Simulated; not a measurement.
# Pt4Ge4, a composed functional: a self-consistent calculation at fixed positions

Program: an electronic-structure code (development build), plane waves with its own PAW datasets. The cell is a known structure type with other elements put in, at an estimated volume. It was generated, and needn't be a real material.

## Input

Lengths are in Å, energies in eV and positions fractional. Keys for the starting density, mixing and convergence are left out.

```yaml
crystal:
  lattice:
    - [6.289185, 0.0, 0.0]
    - [0.0, 5.741586, 0.0]
    - [0.0, 0.0, 3.467101]
  atoms:
    - { symbol: Pt, position: [0.19, 0.007, 0.25] }
    - { symbol: Pt, position: [0.81, 0.993, 0.75] }
    - { symbol: Pt, position: [0.69, 0.493, 0.75] }
    - { symbol: Pt, position: [0.31, 0.507, 0.25] }
    - { symbol: Ge, position: [0.57, 0.19, 0.25] }
    - { symbol: Ge, position: [0.43, 0.81, 0.75] }
    - { symbol: Ge, position: [0.07, 0.31, 0.75] }
    - { symbol: Ge, position: [0.93, 0.69, 0.25] }
kpoints:
  mp_grid: { grid: [3, 3, 5], shift: [0.0, 0.0, 0.5] }
magnetization:
  spin_polarized: false
scf:
  occupations: { method: fermi_dirac, width: 0.0103 }
  lower_state_search: "off"
hamiltonian:
  pseudopotentials: { kind: paw }
  xc: { exchange: r2scan, correlation: pbe }
basis:
  ecutwfc: 500
```

## Result

- Free energy: -67352.0953 eV per cell, -8419.0119 eV per atom (its zero depends on the PAW datasets)
- Energy extrapolated to zero smearing: -67352.0945 eV per cell
- Valence electrons: 128
- k-points at the start of the run: 12
- Spin: not polarised

Electrons near each atom are the smooth valence density's integral over a sphere (radii in Å: Pt 1.40, Ge 1.40). The spheres may overlap, only waves up to 11 Å⁻¹ are summed, and the values aren't ionic charges.

| Atom | Electrons |
|---|---|
| Pt 1 | 17.34 |
| Pt 2 | 17.34 |
| Pt 3 | 17.34 |
| Pt 4 | 17.34 |
| Ge 5 | 13.28 |
| Ge 6 | 13.28 |
| Ge 7 | 13.28 |
| Ge 8 | 13.28 |

Long-wave Fourier components of the smooth valence density, as its integral over the cell times exp(-iG·r), in electrons:

| h k l | d, Å | Re | Im |
|---|---|---|---|
| 1 1 0 | 4.240 | 5.27 | 0.00 |
| 1 -1 0 | 4.240 | 5.27 | 0.00 |
| 2 0 0 | 3.145 | -7.96 | 0.00 |
| 1 0 1 | 3.036 | -24.4 | 0.00 |
| 1 0 -1 | 3.036 | 24.4 | 0.00 |
| 0 2 0 | 2.871 | 14.2 | 0.00 |
| 2 1 0 | 2.758 | -27.5 | 0.00 |
| 2 -1 0 | 2.758 | 27.5 | 0.00 |
| 1 1 1 | 2.684 | 29.7 | 0.00 |
| 1 1 -1 | 2.684 | -29.7 | 0.00 |
| 1 -1 1 | 2.684 | -29.7 | 0.00 |
| 1 -1 -1 | 2.684 | 29.7 | 0.00 |
| 1 2 0 | 2.612 | 7.28 | 0.00 |
| 1 -2 0 | 2.612 | -7.28 | 0.00 |

This state isn't known to be the ground state.
